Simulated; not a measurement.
# CrO3Ba, PBE +U: a self-consistent calculation at fixed positions

Program: an electronic-structure code (development build), plane waves with its own PAW datasets. The cell is a known structure type with other elements put in, at an estimated volume. It was generated, and needn't be a real material.

## Input

Lengths are in Å, energies in eV and positions fractional. Keys for the starting density, mixing and convergence are left out.

```yaml
crystal:
  lattice:
    - [3.85073496, 0.0, 0.0]
    - [0.0, 3.85073496, 0.0]
    - [0.0, 0.0, 3.85073496]
  atoms:
    - { symbol: Cr, position: [0.0, 0.0, 0.0], spin: 2.0 }
    - { symbol: O, position: [0.5, 0.0, 0.0] }
    - { symbol: O, position: [0.0, 0.5, 0.0] }
    - { symbol: O, position: [0.0, 0.0, 0.5] }
    - { symbol: Ba, position: [0.5, 0.5, 0.5] }
kpoints:
  mp_grid: { grid: [5, 5, 5], shift: [0.0, 0.0, 0.0] }
magnetization:
  spin_polarized: true
scf:
  occupations: { method: fermi_dirac }
hamiltonian:
  pseudopotentials: { kind: paw }
  xc: pbe
  hubbard:
    projectors: all-electron-ortho-atomic
    sites: [{ species: Cr, l: d, u_eff: 2.3 }]
basis:
  ecutwfc: 420
```

## Result

- Free energy: -11031.4258 eV per cell, -2206.2852 eV per atom (its zero depends on the PAW datasets)
- Energy extrapolated to zero smearing: -11031.3765 eV per cell
- Valence electrons: 42
- k-points at the start of the run: 10
- Spin: collinear
- Total spin moment of the cell: about 2.0 μB

Electrons near each atom are the smooth valence density's integral over a sphere (radii in Å: Cr 1.40, O 0.95, Ba 1.40). The spheres may overlap, only waves up to 11 Å⁻¹ are summed, and the values aren't ionic charges. The spin moments are the program's own, from other spheres that don't overlap.

| Atom | Electrons | Spin moment, μB |
|---|---|---|
| Cr 1 | 14.54 | 1.81 |
| O 2 | 5.74 | -0.06 |
| O 3 | 5.74 | -0.06 |
| O 4 | 5.74 | -0.06 |
| Ba 5 | 7.53 | -0.01 |

Eigenvalues of the Hubbard occupation matrices (spin up; spin down):

- Cr 1 3d: 0.37 0.37 0.84 0.84 0.84; 0.17 0.17 0.17 0.31 0.31

Long-wave Fourier components of the smooth valence density, as the integral over the cell of the density times exp(-iG·r), in electrons:

| h k l | d, Å | Re | Im |
|---|---|---|---|
| 0 0 1 | 3.851 | 10.5 | 0.00 |
| 0 1 0 | 3.851 | 10.5 | 0.00 |
| 1 0 0 | 3.851 | 10.5 | 0.00 |
| 0 1 1 | 2.723 | 7.22 | 0.00 |
| 0 1 -1 | 2.723 | 7.22 | 0.00 |
| 1 0 1 | 2.723 | 7.22 | 0.00 |
| 1 0 -1 | 2.723 | 7.22 | 0.00 |
| 1 1 0 | 2.723 | 7.22 | 0.00 |
| 1 -1 0 | 2.723 | 7.22 | 0.00 |
| 1 1 1 | 2.223 | -4.68 | 0.00 |
| 1 1 -1 | 2.223 | -4.68 | 0.00 |
| 1 -1 1 | 2.223 | -4.68 | 0.00 |
| 1 -1 -1 | 2.223 | -4.68 | 0.00 |
| 0 0 2 | 1.925 | 15.6 | 0.00 |

This state isn't known to be the ground state.
